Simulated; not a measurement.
# N2Br2H8, a composed functional: a self-consistent calculation at fixed positions

Program: an electronic-structure code (development build), plane waves with its own PAW datasets. The cell matches entry 1008129 of the Crystallography Open Database, at 0.996 times its volume per atom.

## Input

Lengths are in Å, energies in eV and positions fractional. Keys for the starting density, mixing and convergence are left out.

```yaml
crystal:
  lattice:
    - [5.819084, 0.0, 0.0]
    - [0.0, 5.819084, 0.0]
    - [0.0, 0.0, 4.13109]
  atoms:
    - { symbol: "N", position: [0.0, 0.0, 0.0] }
    - { symbol: "N", position: [0.5, 0.5, 0.0] }
    - { symbol: Br, position: [0.0, 0.5, 0.47] }
    - { symbol: Br, position: [0.5, 0.0, 0.53] }
    - { symbol: H, position: [0.0, 0.147, 0.147] }
    - { symbol: H, position: [0.353, 0.5, 0.147] }
    - { symbol: H, position: [0.0, 0.853, 0.147] }
    - { symbol: H, position: [0.647, 0.5, 0.147] }
    - { symbol: H, position: [0.5, 0.353, 0.853] }
    - { symbol: H, position: [0.853, 0.0, 0.853] }
    - { symbol: H, position: [0.5, 0.647, 0.853] }
    - { symbol: H, position: [0.147, 0.0, 0.853] }
kpoints:
  mp_grid: { grid: [3, 3, 4], shift: [0.5, 0.5, 0.0] }
magnetization:
  spin_polarized: false
scf:
  occupations: { method: gaussian, width: 0.1379 }
  lower_state_search: "off"
hamiltonian:
  pseudopotentials: { kind: paw }
  xc:
    exchange: { pbe: { weight: 1.0, kappa: 0.484, mu: 0.2038 } }
    correlation: pbe
basis:
  ecutwfc: 420
```

## Result

- Free energy: -6431.8180 eV per cell, -535.9848 eV per atom (its zero depends on the PAW datasets)
- Energy extrapolated to zero smearing: -6431.8180 eV per cell
- Valence electrons: 32
- k-points at the start of the run: 9
- Spin: not polarised

Electrons near each atom are the smooth valence density's integral over a sphere (radii in Å: N 1.02, Br 1.40, H 0.66). The spheres may overlap, only waves up to 11 Å⁻¹ are summed, and the values aren't ionic charges.

| Atom | Electrons |
|---|---|
| N 1 | 5.57 |
| N 2 | 5.57 |
| Br 3 | 6.06 |
| Br 4 | 6.06 |
| H 5 | 0.88 |
| H 6 | 0.88 |
| H 7 | 0.88 |
| H 8 | 0.88 |
| H 9 | 0.88 |
| H 10 | 0.88 |
| H 11 | 0.88 |
| H 12 | 0.88 |

Long-wave Fourier components of the smooth valence density, as its integral over the cell times exp(-iG·r), in electrons:

| h k l | d, Å | Re | Im |
|---|---|---|---|
| 0 0 1 | 4.131 | 2.59 | 0.00 |
| 1 1 0 | 4.115 | 2.42 | 0.00 |
| 1 -1 0 | 4.115 | 2.42 | 0.00 |
| 0 1 1 | 3.369 | 0.00 | 2.05 |
| 0 1 -1 | 3.369 | 0.00 | -2.05 |
| 1 0 1 | 3.369 | 0.00 | -2.05 |
| 1 0 -1 | 3.369 | 0.00 | 2.05 |
| 1 1 1 | 2.915 | 13.6 | 0.00 |
| 1 1 -1 | 2.915 | 13.6 | 0.00 |
| 1 -1 1 | 2.915 | 13.6 | 0.00 |
| 1 -1 -1 | 2.915 | 13.6 | 0.00 |
| 0 2 0 | 2.909 | 13.7 | 0.00 |
| 2 0 0 | 2.909 | 13.7 | 0.00 |
| 0 2 1 | 2.379 | 3.29 | 0.00 |

This state isn't known to be the ground state.
